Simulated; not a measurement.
# Ce2B4S8Cl2, a composed functional +U: a self-consistent calculation at fixed positions

Program: an electronic-structure code (development build), plane waves with its own PAW datasets. The cell is a known structure type with other elements put in, at an estimated volume. It was generated, and needn't be a real material.

## Input

Lengths are in Å, energies in eV and positions fractional. Keys for the starting density, mixing and convergence are left out.

```yaml
crystal:
  lattice:
    - [4.817872, 0.0, 0.0]
    - [2.315547, 7.146876, 0.0]
    - [0.128575, 1.290124, 9.187497]
  atoms:
    - { symbol: Ce, position: [0.21114, 0.03249, 0.22181] }
    - { symbol: Ce, position: [0.78886, 0.96751, 0.77819] }
    - { symbol: B, position: [0.4408, 0.435, 0.1949] }
    - { symbol: B, position: [0.5592, 0.565, 0.8051] }
    - { symbol: S, position: [0.8346, 0.8483, 0.0807] }
    - { symbol: S, position: [0.1654, 0.1517, 0.9193] }
    - { symbol: S, position: [0.6331, 0.2357, 0.2106] }
    - { symbol: S, position: [0.3669, 0.7643, 0.7894] }
    - { symbol: S, position: [0.5192, 0.6263, 0.1823] }
    - { symbol: S, position: [0.4808, 0.3737, 0.8177] }
    - { symbol: B, position: [0.8354, 0.6489, 0.1497] }
    - { symbol: B, position: [0.1646, 0.3511, 0.8503] }
    - { symbol: S, position: [0.097, 0.4624, 0.1772] }
    - { symbol: S, position: [0.903, 0.5376, 0.8228] }
    - { symbol: Cl, position: [0.8532, 0.7973, 0.4572] }
    - { symbol: Cl, position: [0.1468, 0.2027, 0.5428] }
kpoints:
  mp_grid: { grid: [4, 3, 2], shift: [0.0, 0.0, 0.5] }
magnetization:
  spin_polarized: false
scf:
  occupations: { method: gaussian, width: 0.2885 }
hamiltonian:
  pseudopotentials: { kind: paw }
  xc: { exchange: { b88: 0.34, slater: 0.66 }, correlation: pbe }
  hubbard:
    projectors: atomic
    sites: [{ species: Ce, l: f, u: 3.54, j: 0.5 }]
basis:
  ecutwfc: 420
```

## Result

- Free energy: -22499.2423 eV per cell, -1406.2026 eV per atom (its zero depends on the PAW datasets)
- Energy extrapolated to zero smearing: -22499.0674 eV per cell
- Valence electrons: 98
- k-points at the start of the run: 12
- Spin: not polarised

Electrons near each atom are the smooth valence density's integral over a sphere (radii in Å: Ce 1.40, B 1.15, S 1.32, Cl 1.28). The spheres may overlap, only waves up to 11 Å⁻¹ are summed, and the values aren't ionic charges.

| Atom | Electrons |
|---|---|
| Ce 1 | 9.18 |
| Ce 2 | 9.18 |
| B 3 | 4.76 |
| B 4 | 4.76 |
| S 5 | 5.85 |
| S 6 | 5.85 |
| S 7 | 5.95 |
| S 8 | 5.95 |
| S 9 | 6.24 |
| S 10 | 6.24 |
| B 11 | 4.68 |
| B 12 | 4.68 |
| S 13 | 6.26 |
| S 14 | 6.26 |
| Cl 15 | 6.08 |
| Cl 16 | 6.08 |

Eigenvalues of the Hubbard occupation matrices (for one spin):

- Ce 1 4f: 0.01 0.01 0.02 0.03 0.03 0.06 0.45
- Ce 2 4f: 0.01 0.01 0.02 0.03 0.03 0.06 0.45

Long-wave Fourier components of the smooth valence density, as its integral over the cell times exp(-iG·r), in electrons:

| h k l | d, Å | Re | Im |
|---|---|---|---|
| 0 0 1 | 9.188 | 17.8 | 0.00 |
| 0 1 0 | 7.077 | 4.52 | 0.00 |
| 0 1 1 | 6.027 | -5.80 | 0.00 |
| 0 1 -1 | 5.264 | -4.46 | 0.00 |
| 0 0 2 | 4.594 | -22.9 | 0.00 |
| 1 0 0 | 4.581 | 5.42 | 0.00 |
| 1 1 0 | 4.539 | -7.19 | 0.00 |
| 1 1 1 | 4.169 | -1.41 | 0.00 |
| 1 0 -1 | 4.150 | 0.26 | 0.00 |
| 0 1 2 | 4.124 | 3.99 | 0.00 |
| 1 0 1 | 4.052 | -7.05 | 0.00 |
| 1 1 -1 | 3.977 | 4.36 | 0.00 |
| 0 1 -2 | 3.630 | 2.67 | 0.00 |
| 0 2 0 | 3.539 | 1.58 | 0.00 |

This state isn't known to be the ground state.
